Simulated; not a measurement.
# SeHo2O2, PBEsol with spin-orbit coupling: a self-consistent calculation at fixed positions

Program: an electronic-structure code (development build), plane waves with its own PAW datasets. The cell is a known structure type with other elements put in, at an estimated volume. It was generated, and needn't be a real material.

## Input

Lengths are in Å, energies in eV and positions fractional. Keys for the starting density, mixing and convergence are left out.

```yaml
crystal:
  lattice:
    - [1.965677, 3.404652, 0.0]
    - [-1.965677, 3.404652, 0.0]
    - [0.0, 0.0, 6.914664]
  atoms:
    - { symbol: Se, position: [0.0, 0.0, 0.0] }
    - { symbol: Ho, position: [0.3333, 0.3334, 0.28799], spin: 4, spin_axis: [0.0, 0.0, 1.0] }
    - { symbol: Ho, position: [0.6667, 0.6666, 0.71201], spin: 4, spin_axis: [0.0, 0.0, 1.0] }
    - { symbol: O, position: [0.3333, 0.3334, 0.6253] }
    - { symbol: O, position: [0.6667, 0.6666, 0.3747] }
kpoints:
  mp_grid: { grid: [5, 5, 3], shift: [0.0, 0.0, 0.0] }
magnetization:
  noncollinear: true
  spin_orbit: true
scf:
  occupations: { method: fermi_dirac, width: 0.0672 }
hamiltonian:
  pseudopotentials: { kind: paw_fr }
  xc: pbesol
basis:
  ecutwfc: 420
```

## Result

- Free energy: -28997.0199 eV per cell, -5799.4040 eV per atom (its zero depends on the PAW datasets)
- Energy extrapolated to zero smearing: -28997.0044 eV per cell
- Valence electrons: 70
- k-points at the start of the run: 24
- Spin: spinor wavefunctions
- Total spin moment of the cell: about (3.4, -2.0, 6.4) μB

Electrons near each atom are the smooth valence density's integral over a sphere (radii in Å: Se 1.40, Ho 1.40, O 0.95). The spheres may overlap, only waves up to 11 Å⁻¹ are summed, and the values aren't ionic charges. The spin moments are the program's own, under a smooth weight round each atom that overlaps its neighbours', so an atom can show some of a neighbour's spin and they needn't add up to the total.

| Atom | Electrons | Spin moment (x, y, z), μB |
|---|---|---|
| Se 1 | 15.07 | 0.03, -0.01, 0.05 |
| Ho 2 | 18.80 | 1.61, -0.93, 3.00 |
| Ho 3 | 18.80 | 1.61, -0.93, 3.00 |
| O 4 | 5.63 | 0.06, -0.03, 0.10 |
| O 5 | 5.63 | 0.06, -0.03, 0.10 |

Long-wave Fourier components of the smooth valence density, as its integral over the cell times exp(-iG·r), in electrons:

| h k l | d, Å | Re | Im |
|---|---|---|---|
| 0 0 1 | 6.915 | -2.20 | 0.00 |
| 0 0 2 | 3.457 | -14.2 | 0.00 |
| 0 1 0 | 3.405 | -7.72 | 0.00 |
| 1 1 0 | 3.405 | -7.70 | 0.00 |
| 1 0 0 | 3.405 | -7.70 | 0.00 |
| 0 1 1 | 3.054 | 0.32 | 0.00 |
| 0 1 -1 | 3.054 | 34.8 | 0.00 |
| 1 1 1 | 3.054 | 34.8 | 0.00 |
| 1 1 -1 | 3.054 | 0.31 | 0.00 |
| 1 0 1 | 3.054 | 0.31 | 0.00 |
| 1 0 -1 | 3.054 | 34.8 | 0.00 |
| 0 1 2 | 2.426 | 21.9 | 0.00 |
| 0 1 -2 | 2.426 | 16.9 | 0.00 |
| 1 1 2 | 2.426 | 16.9 | 0.00 |

This state isn't known to be the ground state. An open f shell has many self-consistent states, and a run often ends in a higher one.
